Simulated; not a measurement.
# MgNiLiSn, r2SCAN: a self-consistent calculation at fixed positions

Program: an electronic-structure code (development build), plane waves with its own PAW datasets. The cell is a known structure type with other elements put in, then strained and with its atoms displaced. It was generated, and needn't be a real material.

## Input

Lengths are in Å, energies in eV and positions fractional. Keys for the starting density, mixing and convergence are left out.

```yaml
crystal:
  lattice:
    - [-0.254709, 3.301338, 3.425213]
    - [2.937339, -0.060019, 3.230523]
    - [2.966911, 3.13622, -0.089591]
  atoms:
    - { symbol: Mg, position: [0.521693, 0.484968, 0.513435] }
    - { symbol: Ni, position: [0.266608, 0.266534, 0.223889] }
    - { symbol: Li, position: [0.762661, 0.732194, 0.759853] }
    - { symbol: Sn, position: [0.002549, 0.993855, 0.011612] }
kpoints:
  mp_grid: { grid: [5, 5, 5], shift: [0.0, 0.5, 0.5] }
magnetization:
  spin_polarized: false
scf:
  occupations: { method: gaussian, width: 0.0893 }
  lower_state_search: "off"
hamiltonian:
  pseudopotentials: { kind: paw }
  xc: r2scan
basis:
  ecutwfc: 500
```

## Result

- Free energy: -14016.4450 eV per cell, -3504.1113 eV per atom (its zero depends on the PAW datasets)
- Energy extrapolated to zero smearing: -14016.4426 eV per cell
- Valence electrons: 45
- k-points at the start of the run: 63
- Spin: not polarised

Electrons near each atom are the smooth valence density's integral over a sphere (radii in Å: Mg 1.40, Ni 1.38, Li 1.40, Sn 1.40). The spheres may overlap, only waves up to 11 Å⁻¹ are summed, and the values aren't ionic charges.

| Atom | Electrons |
|---|---|
| Mg 1 | 8.96 |
| Ni 2 | 17.51 |
| Li 3 | 2.88 |
| Sn 4 | 12.32 |

Long-wave Fourier components of the smooth valence density, as its integral over the cell times exp(-iG·r), in electrons:

| h k l | d, Å | Re | Im |
|---|---|---|---|
| 1 0 0 | 3.965 | 0.75 | -12.1 |
| 0 0 1 | 3.700 | 4.46 | -12.7 |
| 0 1 0 | 3.664 | 0.06 | -13.1 |
| 1 1 1 | 3.559 | 2.37 | 13.2 |
| 1 1 0 | 3.362 | 0.33 | 2.82 |
| 1 0 1 | 3.242 | -0.24 | -2.96 |
| 0 1 1 | 3.065 | -0.19 | -1.15 |
| 1 0 -1 | 2.369 | 25.7 | -3.14 |
| 2 1 1 | 2.365 | 25.8 | -3.98 |
| 1 -1 0 | 2.308 | 25.5 | -2.06 |
| 0 1 -1 | 2.303 | 25.1 | -1.02 |
| 1 2 1 | 2.173 | 24.4 | -1.78 |
| 1 1 2 | 2.154 | 24.1 | -0.76 |
| 2 1 0 | 2.086 | 2.95 | 9.86 |

This state isn't known to be the ground state.
